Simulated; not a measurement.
# Ca2O10RbTa3, a composed functional: a self-consistent calculation at fixed positions

Program: an electronic-structure code (development build), plane waves with its own PAW datasets. The cell is strained, with displaced atoms. It was generated, and needn't be a real material.

## Input

Lengths are in Å, energies in eV and positions fractional. Keys for the starting density, mixing and convergence are left out.

```yaml
crystal:
  lattice:
    - [4.00902, 0.045686, -0.06846]
    - [0.045686, 3.879066, -0.08437]
    - [-0.267004, -0.329055, 15.804375]
  atoms:
    - { symbol: Ca, position: [0.496524, 0.495191, 0.14646] }
    - { symbol: Ca, position: [0.50521, 0.506408, 0.856658] }
    - { symbol: O, position: [0.980189, 0.987719, 0.402898] }
    - { symbol: O, position: [0.010941, 0.006353, 0.597744] }
    - { symbol: O, position: [0.002217, 0.514742, 0.263539] }
    - { symbol: O, position: [0.486521, 0.995092, 0.265013] }
    - { symbol: O, position: [0.009549, 0.509468, 0.736436] }
    - { symbol: O, position: [0.509874, 0.996147, 0.736412] }
    - { symbol: O, position: [0.996621, 0.506841, 0.996073] }
    - { symbol: O, position: [0.498564, 0.992693, 0.000526] }
    - { symbol: O, position: [0.991096, 0.993056, 0.120032] }
    - { symbol: O, position: [0.000375, 0.017677, 0.878307] }
    - { symbol: Rb, position: [0.496058, 0.507442, 0.504542] }
    - { symbol: Ta, position: [0.985677, 0.990267, 0.999635] }
    - { symbol: Ta, position: [0.991633, 0.997339, 0.281606] }
    - { symbol: Ta, position: [0.003188, 0.009781, 0.718399] }
kpoints:
  mp_grid: { grid: [5, 5, 2], shift: [0.5, 0.0, 0.5] }
magnetization:
  spin_polarized: false
scf:
  occupations: { method: fermi_dirac }
  lower_state_search: "off"
hamiltonian:
  pseudopotentials: { kind: paw }
  xc: { exchange: b88, correlation: lyp }
basis:
  ecutwfc: 420
```

## Result

- Free energy: -42508.8524 eV per cell, -2656.8033 eV per atom (its zero depends on the PAW datasets)
- Energy extrapolated to zero smearing: -42508.8524 eV per cell
- Valence electrons: 128
- k-points at the start of the run: 25
- Spin: not polarised

Electrons near each atom are the smooth valence density's integral over a sphere (radii in Å: Ca 1.40, O 0.95, Rb 1.40, Ta 1.40). The spheres may overlap, only waves up to 11 Å⁻¹ are summed, and the values aren't ionic charges.

| Atom | Electrons |
|---|---|
| Ca 1 | 8.28 |
| Ca 2 | 8.28 |
| O 3 | 5.58 |
| O 4 | 5.61 |
| O 5 | 5.83 |
| O 6 | 5.76 |
| O 7 | 5.82 |
| O 8 | 5.76 |
| O 9 | 5.86 |
| O 10 | 5.80 |
| O 11 | 5.74 |
| O 12 | 5.73 |
| Rb 13 | 7.43 |
| Ta 14 | 12.25 |
| Ta 15 | 11.76 |
| Ta 16 | 11.73 |

Long-wave Fourier components of the smooth valence density, as its integral over the cell times exp(-iG·r), in electrons:

| h k l | d, Å | Re | Im |
|---|---|---|---|
| 0 0 1 | 15.787 | 19.4 | 0.37 |
| 0 0 2 | 7.893 | -12.9 | 0.05 |
| 0 0 3 | 5.262 | 12.6 | 1.25 |
| 1 0 0 | 4.006 | 26.7 | 1.10 |
| 0 0 4 | 3.947 | 24.9 | 0.04 |
| 1 0 -1 | 3.915 | 0.78 | 0.80 |
| 0 1 0 | 3.876 | 26.3 | 1.86 |
| 1 0 1 | 3.853 | 1.85 | 1.10 |
| 0 1 -1 | 3.801 | -0.21 | 0.51 |
| 0 1 1 | 3.728 | 2.44 | 0.14 |
| 1 0 -2 | 3.622 | -3.38 | 0.56 |
| 0 1 -2 | 3.538 | -3.82 | 0.45 |
| 1 0 2 | 3.526 | -5.42 | 1.40 |
| 0 1 2 | 3.423 | -4.56 | 0.48 |

This state isn't known to be the ground state.
